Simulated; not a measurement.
# CeAg2In, r2SCAN: a self-consistent calculation at fixed positions

Program: an electronic-structure code (development build), plane waves with its own PAW datasets. The cell is a known structure type with other elements put in, at an estimated volume. It was generated, and needn't be a real material.

## Input

Lengths are in Å, energies in eV and positions fractional. Keys for the starting density, mixing and convergence are left out.

```yaml
crystal:
  lattice:
    - [0.0, 3.57863663, 3.57863663]
    - [3.57863663, 0.0, 3.57863663]
    - [3.57863663, 3.57863663, 0.0]
  atoms:
    - { symbol: Ce, position: [0.5, 0.5, 0.5] }
    - { symbol: Ag, position: [0.25, 0.25, 0.25] }
    - { symbol: Ag, position: [0.75, 0.75, 0.75] }
    - { symbol: In, position: [0.0, 0.0, 0.0] }
kpoints:
  mp_grid: { grid: [4, 4, 4], shift: [0.0, 0.0, 0.0] }
magnetization:
  spin_polarized: false
scf:
  occupations: { method: fermi_dirac }
  lower_state_search: standard
hamiltonian:
  pseudopotentials: { kind: paw }
  xc: r2scan
basis:
  ecutwfc: 500
```

## Result

- Free energy: -27410.5367 eV per cell, -6852.6342 eV per atom (its zero depends on the PAW datasets)
- Energy extrapolated to zero smearing: -27410.4285 eV per cell
- Valence electrons: 63
- k-points at the start of the run: 8
- Spin: not polarised

Electrons near each atom are the smooth valence density's integral over a sphere (radii in Å: Ce 1.40, Ag 1.40, In 1.40). The spheres may overlap, only waves up to 11 Å⁻¹ are summed, and the values aren't ionic charges.

| Atom | Electrons |
|---|---|
| Ce 1 | 9.28 |
| Ag 2 | 18.11 |
| Ag 3 | 18.11 |
| In 4 | 11.43 |

Long-wave Fourier components of the smooth valence density, as its integral over the cell times exp(-iG·r), in electrons:

| h k l | d, Å | Re | Im |
|---|---|---|---|
| 0 0 1 | 4.132 | 2.64 | 0.00 |
| 0 1 0 | 4.132 | 2.64 | 0.00 |
| 1 0 0 | 4.132 | 2.64 | 0.00 |
| 1 1 1 | 4.132 | 2.64 | 0.00 |
| 0 1 1 | 3.579 | -13.8 | 0.00 |
| 1 0 1 | 3.579 | -13.8 | 0.00 |
| 1 1 0 | 3.579 | -13.8 | 0.00 |
| 0 1 -1 | 2.530 | 31.4 | 0.00 |
| 1 0 -1 | 2.530 | 31.4 | 0.00 |
| 1 1 2 | 2.530 | 31.4 | 0.00 |
| 1 2 1 | 2.530 | 31.4 | 0.00 |
| 1 -1 0 | 2.530 | 31.4 | 0.00 |
| 2 1 1 | 2.530 | 31.4 | 0.00 |
| 0 1 2 | 2.158 | 3.20 | 0.00 |

This state isn't known to be the ground state.
